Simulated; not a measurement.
# Au4P6Ga, a composed functional: a self-consistent calculation at fixed positions

Program: an electronic-structure code (development build), plane waves with its own PAW datasets. The cell is a crystal's, with a point defect. It was generated, and needn't be a real material.

## Input

Lengths are in Å, energies in eV and positions fractional. Keys for the starting density, mixing and convergence are left out.

```yaml
crystal:
  lattice:
    - [6.006146, -0.034558, -0.073766]
    - [3.045627, -7.371469, 0.021581]
    - [1.566375, 0.027225, -4.588761]
  atoms:
    - { symbol: Au, position: [0.147466, 0.758347, 0.969294] }
    - { symbol: Au, position: [0.89348, 0.216073, 0.993804] }
    - { symbol: Au, position: [0.533978, 0.479052, 0.491209] }
    - { symbol: Au, position: [0.005105, 0.513671, 0.493098] }
    - { symbol: P, position: [0.703764, 0.978183, 0.475814] }
    - { symbol: P, position: [0.2999, 0.022129, 0.443061] }
    - { symbol: P, position: [0.542149, 0.236904, 0.850375] }
    - { symbol: P, position: [0.194358, 0.243377, 0.196649] }
    - { symbol: P, position: [0.467576, 0.76148, 0.199531] }
    - { symbol: P, position: [0.800752, 0.733275, 0.855141] }
    - { symbol: Ga, position: [0.06133, 0.511782, 0.000802] }
kpoints:
  mp_grid: { grid: [4, 3, 4], shift: [0.5, 0.5, 0.5] }
magnetization:
  spin_polarized: false
scf:
  occupations: { method: cold, width: 0.0159 }
  lower_state_search: "off"
hamiltonian:
  pseudopotentials: { kind: paw }
  xc: { exchange: slater, correlation: pbe }
total_charge: -1
basis:
  ecutwfc: 420
```

## Result

- Free energy: -59009.6480 eV per cell, -5364.5135 eV per atom (its zero depends on the PAW datasets)
- Energy extrapolated to zero smearing: -59009.6479 eV per cell
- Valence electrons: 120
- k-points at the start of the run: 24
- Spin: not polarised

Electrons near each atom are the smooth valence density's integral over a sphere (radii in Å: Au 1.40, P 1.39, Ga 1.40). The spheres may overlap, only waves up to 11 Å⁻¹ are summed, and the values aren't ionic charges.

| Atom | Electrons |
|---|---|
| Au 1 | 18.07 |
| Au 2 | 17.90 |
| Au 3 | 17.86 |
| Au 4 | 18.22 |
| P 5 | 4.24 |
| P 6 | 4.86 |
| P 7 | 4.73 |
| P 8 | 5.41 |
| P 9 | 4.90 |
| P 10 | 5.34 |
| Ga 11 | 13.36 |

Long-wave Fourier components of the smooth valence density, as its integral over the cell times exp(-iG·r), in electrons:

| h k l | d, Å | Re | Im |
|---|---|---|---|
| 0 1 0 | 7.353 | -33.3 | 0.45 |
| 1 1 0 | 5.311 | 7.06 | 3.76 |
| 1 0 0 | 5.254 | 26.3 | -3.90 |
| 0 0 1 | 4.569 | 10.3 | -0.56 |
| 1 0 1 | 4.161 | 25.1 | -5.20 |
| 1 1 1 | 4.154 | 5.68 | 7.08 |
| 0 1 -1 | 3.909 | 18.7 | 1.41 |
| 0 1 1 | 3.853 | 14.1 | 1.54 |
| 1 2 0 | 3.735 | -4.06 | -9.33 |
| 0 2 0 | 3.677 | 5.51 | -5.33 |
| 1 -1 0 | 3.676 | -24.4 | 0.96 |
| 1 -1 1 | 3.252 | -16.4 | 7.88 |
| 1 2 1 | 3.243 | 1.21 | -3.53 |
| 1 1 -1 | 3.032 | 15.6 | 0.26 |

This state isn't known to be the ground state.
